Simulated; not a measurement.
# O4S2Sc4, RPBE: a self-consistent calculation at fixed positions

Program: an electronic-structure code (development build), plane waves with its own PAW datasets. The cell is a slab in vacuum. It was generated, and needn't be a real material.

## Input

Lengths are in Å, energies in eV and positions fractional. Keys for the starting density, mixing and convergence are left out.

```yaml
crystal:
  lattice:
    - [12.884754, 0.0, 0.0]
    - [0.160403, 3.612183, 0.0]
    - [0.0, 0.0, 13.472923]
  atoms:
    - { symbol: O, position: [0.05943, 0.600264, 0.117582] }
    - { symbol: O, position: [0.555688, 0.109266, 0.192258] }
    - { symbol: O, position: [0.427991, 0.608541, 0.113872] }
    - { symbol: O, position: [0.922807, 0.114123, 0.192263] }
    - { symbol: S, position: [0.248187, 0.094677, 0.038683] }
    - { symbol: S, position: [0.74901, 0.078526, 0.035992] }
    - { symbol: Sc, position: [0.888007, 0.598831, 0.117876] }
    - { symbol: Sc, position: [0.38606, 0.113653, 0.191779] }
    - { symbol: Sc, position: [0.599028, 0.598998, 0.116727] }
    - { symbol: Sc, position: [0.094862, 0.111879, 0.189031] }
kpoints:
  mp_grid: { grid: [2, 5, 1], shift: [0.5, 0.5, 0.0] }
magnetization:
  spin_polarized: false
scf:
  occupations: { method: fermi_dirac }
  lower_state_search: "off"
hamiltonian:
  pseudopotentials: { kind: paw }
  xc: rpbe
basis:
  ecutwfc: 420
```

## Result

- Free energy: -12659.4318 eV per cell, -1265.9432 eV per atom (its zero depends on the PAW datasets)
- Energy extrapolated to zero smearing: -12659.4026 eV per cell
- Valence electrons: 80
- k-points at the start of the run: 5
- Spin: not polarised

Electrons near each atom are the smooth valence density's integral over a sphere (radii in Å: O 0.95, S 1.32, Sc 1.40). The spheres may overlap, only waves up to 11 Å⁻¹ are summed, and the values aren't ionic charges.

| Atom | Electrons |
|---|---|
| O 1 | 5.63 |
| O 2 | 5.62 |
| O 3 | 5.59 |
| O 4 | 5.64 |
| S 5 | 4.98 |
| S 6 | 5.28 |
| Sc 7 | 9.55 |
| Sc 8 | 9.50 |
| Sc 9 | 9.45 |
| Sc 10 | 9.56 |

Long-wave Fourier components of the smooth valence density, as its integral over the cell times exp(-iG·r), in electrons:

| h k l | d, Å | Re | Im |
|---|---|---|---|
| 0 0 1 | 13.473 | 47.9 | -55.4 |
| 1 0 0 | 12.872 | 0.13 | 0.20 |
| 1 0 1 | 9.307 | -1.80 | 2.49 |
| 1 0 -1 | 9.307 | 1.72 | 2.99 |
| 0 0 2 | 6.737 | -9.94 | -55.6 |
| 2 0 0 | 6.436 | 14.2 | 2.42 |
| 1 0 2 | 5.968 | 1.42 | 4.92 |
| 1 0 -2 | 5.968 | -2.26 | 5.33 |
| 2 0 1 | 5.807 | 5.74 | -16.1 |
| 2 0 -1 | 5.807 | 1.51 | 18.1 |
| 2 0 2 | 4.654 | -13.6 | -16.4 |
| 2 0 -2 | 4.654 | -16.9 | 13.9 |
| 0 0 3 | 4.491 | -34.1 | -15.5 |
| 3 0 0 | 4.291 | -0.13 | -0.14 |

This state isn't known to be the ground state.
